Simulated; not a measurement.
# Co2H2Gd, r2SCAN +U: a self-consistent calculation at fixed positions

Program: an electronic-structure code (development build), plane waves with its own PAW datasets. The cell is a known structure type with other elements put in, at an estimated volume. It was generated, and needn't be a real material.

## Input

Lengths are in Å, energies in eV and positions fractional. Keys for the starting density, mixing and convergence are left out.

```yaml
crystal:
  lattice:
    - [3.88474299, 0.0, 0.0]
    - [-1.9423715, 3.36428809, 0.0]
    - [0.0, 0.0, 3.96605169]
  atoms:
    - { symbol: Co, position: [0.3333, 0.6667, 0.5], spin: 3.0 }
    - { symbol: Co, position: [0.6666, 0.3333, 0.5], spin: -3.0 }
    - { symbol: H, position: [0.6667, 0.3333, 0.0] }
    - { symbol: H, position: [0.3334, 0.6667, 0.0] }
    - { symbol: Gd, position: [0.0, 0.0, 0.0], spin: 7.0 }
kpoints:
  mp_grid: { grid: [5, 5, 5], shift: [0.0, 0.0, 0.0] }
magnetization:
  spin_polarized: true
scf:
  occupations: { method: cold, width: 0.1461 }
hamiltonian:
  pseudopotentials: { kind: paw }
  xc: r2scan
  hubbard:
    projectors: all-electron-ortho-atomic
    sites:
      - { species: Co, l: d, u_eff: 2.59 }
      - { species: Gd, l: f, u_eff: 4.27 }
basis:
  ecutwfc: 500
```

## Result

- Free energy: -19638.5996 eV per cell, -3927.7199 eV per atom (its zero depends on the PAW datasets)
- Energy extrapolated to zero smearing: -19638.6003 eV per cell
- Valence electrons: 54
- k-points at the start of the run: 39
- Spin: collinear
- Total spin moment of the cell: about 7.1 μB

Electrons near each atom are the smooth valence density's integral over a sphere (radii in Å: Co 1.39, H 0.66, Gd 1.40). The spheres may overlap, only waves up to 11 Å⁻¹ are summed, and the values aren't ionic charges. The spin moments are the program's own, from other spheres that don't overlap.

| Atom | Electrons | Spin moment, μB |
|---|---|---|
| Co 1 | 16.94 | 1.56 |
| Co 2 | 16.94 | -1.60 |
| H 3 | 0.71 | -0.02 |
| H 4 | 0.71 | -0.01 |
| Gd 5 | 15.84 | 6.88 |

Long-wave Fourier components of the smooth valence density, as its integral over the cell times exp(-iG·r), in electrons:

| h k l | d, Å | Re | Im |
|---|---|---|---|
| 0 0 1 | 3.966 | -14.0 | 0.00 |
| 0 1 0 | 3.364 | -2.63 | 0.00 |
| 1 -1 0 | 3.364 | -2.62 | -0.01 |
| 1 0 0 | 3.364 | -2.62 | 0.00 |
| 0 1 1 | 2.566 | 19.8 | 0.00 |
| 0 1 -1 | 2.566 | 19.8 | 0.00 |
| 1 -1 1 | 2.566 | 19.8 | 0.00 |
| 1 -1 -1 | 2.566 | 19.8 | 0.00 |
| 1 0 1 | 2.566 | 19.8 | 0.01 |
| 1 0 -1 | 2.566 | 19.8 | 0.01 |
| 0 0 2 | 1.983 | 26.4 | 0.00 |
| 1 -2 0 | 1.942 | 25.8 | 0.01 |
| 1 1 0 | 1.942 | 25.8 | 0.01 |
| 2 -1 0 | 1.942 | 25.9 | 0.01 |

This state isn't known to be the ground state.
